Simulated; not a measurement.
# Se8Re4, a composed functional: a self-consistent calculation at fixed positions

Program: an electronic-structure code (development build), plane waves with its own PAW datasets. The cell matches entry 1539953 of the Crystallography Open Database, at 1.048 times its volume per atom.

## Input

Lengths are in Å, energies in eV and positions fractional. Keys for the starting density, mixing and convergence are left out.

```yaml
crystal:
  lattice:
    - [6.82181993, 0.0, 0.0]
    - [-3.24499632, 5.86862397, 0.0]
    - [-0.21704683, -2.12800964, 6.4906224]
  atoms:
    - { symbol: Se, position: [0.36, 0.4875, 0.2228] }
    - { symbol: Se, position: [0.64, 0.5125, 0.7772] }
    - { symbol: Re, position: [0.302, 0.3038, 0.4937] }
    - { symbol: Re, position: [0.698, 0.6962, 0.5063] }
    - { symbol: Se, position: [0.362, 0.983, 0.222] }
    - { symbol: Se, position: [0.638, 0.017, 0.778] }
    - { symbol: Se, position: [0.1221, 0.9893, 0.7089] }
    - { symbol: Se, position: [0.8779, 0.0107, 0.2911] }
    - { symbol: Se, position: [0.1221, 0.4893, 0.7089] }
    - { symbol: Se, position: [0.8779, 0.5107, 0.2911] }
    - { symbol: Re, position: [0.3027, 0.7474, 0.4943] }
    - { symbol: Re, position: [0.6973, 0.2526, 0.5057] }
kpoints:
  mp_grid: { grid: [3, 3, 3], shift: [0.5, 0.0, 0.0] }
magnetization:
  spin_polarized: false
scf:
  occupations: { method: gaussian, width: 0.1145 }
  lower_state_search: "off"
hamiltonian:
  pseudopotentials: { kind: paw }
  xc: { exchange: r2scan, correlation: pbesol }
basis:
  ecutwfc: 500
```

## Result

- Free energy: -87450.9086 eV per cell, -7287.5757 eV per atom (its zero depends on the PAW datasets)
- Energy extrapolated to zero smearing: -87450.9086 eV per cell
- Valence electrons: 188
- k-points at the start of the run: 14
- Spin: not polarised

Electrons near each atom are the smooth valence density's integral over a sphere (radii in Å: Se 1.40, Re 1.40). The spheres may overlap, only waves up to 11 Å⁻¹ are summed, and the values aren't ionic charges.

| Atom | Electrons |
|---|---|
| Se 1 | 15.37 |
| Se 2 | 15.37 |
| Re 3 | 13.79 |
| Re 4 | 13.79 |
| Se 5 | 15.10 |
| Se 6 | 15.10 |
| Se 7 | 15.08 |
| Se 8 | 15.08 |
| Se 9 | 15.29 |
| Se 10 | 15.29 |
| Re 11 | 13.75 |
| Re 12 | 13.75 |

Long-wave Fourier components of the smooth valence density, as its integral over the cell times exp(-iG·r), in electrons:

| h k l | d, Å | Re | Im |
|---|---|---|---|
| 0 0 1 | 6.491 | -56.6 | 0.00 |
| 1 0 0 | 5.867 | -11.8 | 0.00 |
| 1 -1 0 | 5.767 | 0.75 | 0.00 |
| 0 1 0 | 5.577 | -8.60 | 0.00 |
| 0 1 -1 | 5.085 | 7.75 | 0.00 |
| 1 0 -1 | 4.818 | 5.15 | 0.00 |
| 1 -1 1 | 4.648 | -0.52 | 0.00 |
| 1 -1 -1 | 4.038 | -2.52 | 0.00 |
| 1 0 1 | 4.000 | -6.85 | 0.00 |
| 0 1 1 | 3.698 | 7.71 | 0.00 |
| 2 -1 0 | 3.409 | 7.12 | 0.00 |
| 1 1 -1 | 3.349 | -3.17 | 0.00 |
| 1 1 0 | 3.291 | 3.41 | 0.00 |
| 0 1 -2 | 3.285 | -6.49 | 0.00 |

This state isn't known to be the ground state.
